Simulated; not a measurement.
# Cu2O4Cr2, PBE +U: a self-consistent calculation at fixed positions

Program: an electronic-structure code (development build), plane waves with its own PAW datasets. The cell is strained, with displaced atoms. It was generated, and needn't be a real material.

## Input

Lengths are in Å, energies in eV and positions fractional. Keys for the starting density, mixing and convergence are left out.

```yaml
crystal:
  lattice:
    - [2.820755, -0.091921, -0.066885]
    - [-1.489983, 2.56217, -0.101186]
    - [-0.256384, -0.595896, 12.040935]
  atoms:
    - { symbol: Cu, position: [0.320483, 0.659784, 0.248657], spin: 1.0 }
    - { symbol: Cu, position: [0.659603, 0.325745, 0.751368], spin: -1.0 }
    - { symbol: O, position: [0.299692, 0.612091, 0.083629] }
    - { symbol: O, position: [0.639175, 0.332074, 0.595582] }
    - { symbol: O, position: [0.345151, 0.741291, 0.40809] }
    - { symbol: O, position: [0.707795, 0.441145, 0.904695] }
    - { symbol: Cr, position: [0.966748, 0.974892, 0.016939], spin: 3.0 }
    - { symbol: Cr, position: [0.011254, 0.073355, 0.509364], spin: -3.0 }
kpoints:
  mp_grid: { grid: [7, 7, 2], shift: [0.0, 0.0, 0.0] }
magnetization:
  spin_polarized: true
scf:
  occupations: { method: gaussian, width: 0.0131 }
hamiltonian:
  pseudopotentials: { kind: paw }
  xc: pbe
  hubbard:
    projectors: all-electron-ortho-atomic
    sites:
      - { species: Cr, l: d, u_eff: 3.48 }
      - { species: Cu, l: d, u_eff: 6.78 }
basis:
  ecutwfc: 420
```

## Result

- Free energy: -22268.0588 eV per cell, -2783.5073 eV per atom (its zero depends on the PAW datasets)
- Energy extrapolated to zero smearing: -22268.0588 eV per cell
- Valence electrons: 90
- k-points at the start of the run: 50
- Spin: collinear
- Total spin moment of the cell: about 0.0 μB

Electrons near each atom are the smooth valence density's integral over a sphere (radii in Å: Cu 1.40, O 0.95, Cr 1.40). The spheres may overlap, only waves up to 11 Å⁻¹ are summed, and the values aren't ionic charges. The spin moments are the program's own, from other spheres that don't overlap.

| Atom | Electrons | Spin moment, μB |
|---|---|---|
| Cu 1 | 18.64 | 0.01 |
| Cu 2 | 18.91 | 0.00 |
| O 3 | 5.93 | -0.03 |
| O 4 | 5.85 | 0.01 |
| O 5 | 5.71 | 0.04 |
| O 6 | 5.73 | 0.00 |
| Cr 7 | 14.92 | 2.13 |
| Cr 8 | 14.42 | -2.22 |

Long-wave Fourier components of the smooth valence density, as its integral over the cell times exp(-iG·r), in electrons:

| h k l | d, Å | Re | Im |
|---|---|---|---|
| 0 0 1 | 11.980 | 0.43 | -0.14 |
| 0 0 2 | 5.990 | -1.77 | -3.66 |
| 0 0 3 | 3.994 | -0.39 | -1.67 |
| 0 0 4 | 2.995 | 34.7 | -6.49 |
| 1 -1 0 | 2.527 | -4.38 | 1.77 |
| 0 1 -1 | 2.502 | -32.7 | 6.44 |
| 0 1 0 | 2.502 | -6.61 | -1.31 |
| 1 -1 1 | 2.477 | 32.3 | -0.29 |
| 1 -1 -1 | 2.468 | -27.1 | -3.06 |
| 0 1 -2 | 2.400 | 27.0 | 1.05 |
| 0 1 1 | 2.399 | 25.5 | 4.48 |
| 0 0 5 | 2.396 | 0.70 | -3.44 |
| 1 0 0 | 2.385 | -3.57 | 0.10 |
| 1 0 -1 | 2.381 | 31.1 | 4.19 |

This state isn't known to be the ground state.
